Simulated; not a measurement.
# FeO3Pb, PBE: a self-consistent calculation at fixed positions

Program: an electronic-structure code (development build), plane waves with its own PAW datasets. The cell is a known structure type with other elements put in, at an estimated volume. It was generated, and needn't be a real material.

## Input

Lengths are in Å, energies in eV and positions fractional. Keys for the starting density, mixing and convergence are left out.

```yaml
crystal:
  lattice:
    - [3.95312718, 0.0, 0.0]
    - [0.0, 3.95312718, 0.0]
    - [0.0, 0.0, 3.95312718]
  atoms:
    - { symbol: Fe, position: [0.0, 0.0, 0.0], spin: 4.0 }
    - { symbol: O, position: [0.5, 0.0, 0.0] }
    - { symbol: O, position: [0.0, 0.5, 0.0] }
    - { symbol: O, position: [0.0, 0.0, 0.5] }
    - { symbol: Pb, position: [0.5, 0.5, 0.5] }
kpoints:
  mp_grid: { grid: [5, 5, 5], shift: [0.5, 0.5, 0.5] }
magnetization:
  spin_polarized: true
scf:
  occupations: { method: fermi_dirac, width: 0.0293 }
hamiltonian:
  pseudopotentials: { kind: paw }
  xc: pbe
basis:
  ecutwfc: 420
```

## Result

- Free energy: -18087.2755 eV per cell, -3617.4551 eV per atom (its zero depends on the PAW datasets)
- Energy extrapolated to zero smearing: -18087.2716 eV per cell
- Valence electrons: 48
- k-points at the start of the run: 10
- Spin: collinear
- Total spin moment of the cell: about 3.7 μB

Electrons near each atom are the smooth valence density's integral over a sphere (radii in Å: Fe 1.40, O 0.95, Pb 1.40). The spheres may overlap, only waves up to 11 Å⁻¹ are summed, and the values aren't ionic charges. The spin moments are the program's own, from other spheres that don't overlap.

| Atom | Electrons | Spin moment, μB |
|---|---|---|
| Fe 1 | 16.13 | 2.86 |
| O 2 | 5.59 | 0.17 |
| O 3 | 5.59 | 0.17 |
| O 4 | 5.59 | 0.17 |
| Pb 5 | 11.75 | 0.02 |

Long-wave Fourier components of the smooth valence density, as the integral over the cell of the density times exp(-iG·r), in electrons:

| h k l | d, Å | Re | Im |
|---|---|---|---|
| 0 0 1 | 3.953 | 8.44 | 0.00 |
| 0 1 0 | 3.953 | 8.44 | 0.00 |
| 1 0 0 | 3.953 | 8.44 | 0.00 |
| 0 1 1 | 2.795 | 13.4 | 0.00 |
| 0 1 -1 | 2.795 | 13.4 | 0.00 |
| 1 0 1 | 2.795 | 13.4 | 0.00 |
| 1 0 -1 | 2.795 | 13.4 | 0.00 |
| 1 1 0 | 2.795 | 13.4 | 0.00 |
| 1 -1 0 | 2.795 | 13.4 | 0.00 |
| 1 1 1 | 2.282 | -6.58 | 0.00 |
| 1 1 -1 | 2.282 | -6.58 | 0.00 |
| 1 -1 1 | 2.282 | -6.58 | 0.00 |
| 1 -1 -1 | 2.282 | -6.58 | 0.00 |
| 0 0 2 | 1.977 | 21.2 | 0.00 |

This state isn't known to be the ground state.
